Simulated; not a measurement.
# Sn2Bi2O8, r2SCAN: a self-consistent calculation at fixed positions

Program: an electronic-structure code (development build), plane waves with its own PAW datasets. The cell is a known structure type with other elements put in, at an estimated volume. It was generated, and needn't be a real material.

## Input

Lengths are in Å, energies in eV and positions fractional. Keys for the starting density, mixing and convergence are left out.

```yaml
crystal:
  lattice:
    - [0.0, 5.426429, 0.0]
    - [5.426429, 0.0, 0.0]
    - [2.713214, 2.713214, -5.991059]
  atoms:
    - { symbol: Sn, position: [0.0, 0.0, 0.0] }
    - { symbol: Sn, position: [0.75, 0.25, 0.5] }
    - { symbol: Bi, position: [0.5, 0.5, 0.0] }
    - { symbol: Bi, position: [0.25, 0.75, 0.5] }
    - { symbol: O, position: [0.19, 0.35, 0.84] }
    - { symbol: O, position: [0.1, 0.22, 0.34] }
    - { symbol: O, position: [0.97, 0.81, 0.84] }
    - { symbol: O, position: [0.56, 0.44, 0.34] }
    - { symbol: O, position: [0.56, 0.9, 0.66] }
    - { symbol: O, position: [0.65, 0.03, 0.16] }
    - { symbol: O, position: [0.78, 0.44, 0.66] }
    - { symbol: O, position: [0.19, 0.81, 0.16] }
kpoints:
  mp_grid: { grid: [4, 4, 3], shift: [0.0, 0.0, 0.0] }
magnetization:
  spin_polarized: false
scf:
  occupations: { method: fermi_dirac, width: 0.1383 }
  lower_state_search: "off"
hamiltonian:
  pseudopotentials: { kind: paw }
  xc: r2scan
basis:
  ecutwfc: 500
```

## Result

- Free energy: -41438.3948 eV per cell, -3453.1996 eV per atom (its zero depends on the PAW datasets)
- Energy extrapolated to zero smearing: -41438.1103 eV per cell
- Valence electrons: 106
- k-points at the start of the run: 26
- Spin: not polarised

Electrons near each atom are the smooth valence density's integral over a sphere (radii in Å: Sn 1.40, Bi 1.40, O 0.95). The spheres may overlap, only waves up to 11 Å⁻¹ are summed, and the values aren't ionic charges.

| Atom | Electrons |
|---|---|
| Sn 1 | 13.58 |
| Sn 2 | 13.58 |
| Bi 3 | 12.32 |
| Bi 4 | 12.32 |
| O 5 | 5.70 |
| O 6 | 5.70 |
| O 7 | 5.70 |
| O 8 | 5.70 |
| O 9 | 5.70 |
| O 10 | 5.70 |
| O 11 | 5.70 |
| O 12 | 5.70 |

Long-wave Fourier components of the smooth valence density, as its integral over the cell times exp(-iG·r), in electrons:

| h k l | d, Å | Re | Im |
|---|---|---|---|
| 0 1 0 | 4.943 | 1.13 | -1.13 |
| 0 1 1 | 4.943 | 1.13 | 1.13 |
| 1 0 0 | 4.943 | 1.13 | 1.13 |
| 1 0 1 | 4.943 | 1.13 | -1.13 |
| 1 1 0 | 3.231 | 31.7 | 0.00 |
| 1 -1 1 | 3.231 | 31.7 | 0.00 |
| 1 -1 -1 | 3.231 | 31.7 | 0.00 |
| 1 1 2 | 3.231 | 31.7 | 0.00 |
| 0 1 -1 | 3.217 | 9.01 | 9.01 |
| 1 0 -1 | 3.217 | 9.01 | -9.01 |
| 0 1 2 | 3.217 | 9.01 | -9.01 |
| 1 0 2 | 3.217 | 9.01 | 9.01 |
| 0 0 2 | 2.995 | 16.3 | 0.00 |
| 0 2 1 | 2.713 | 15.7 | 0.00 |

This state isn't known to be the ground state.
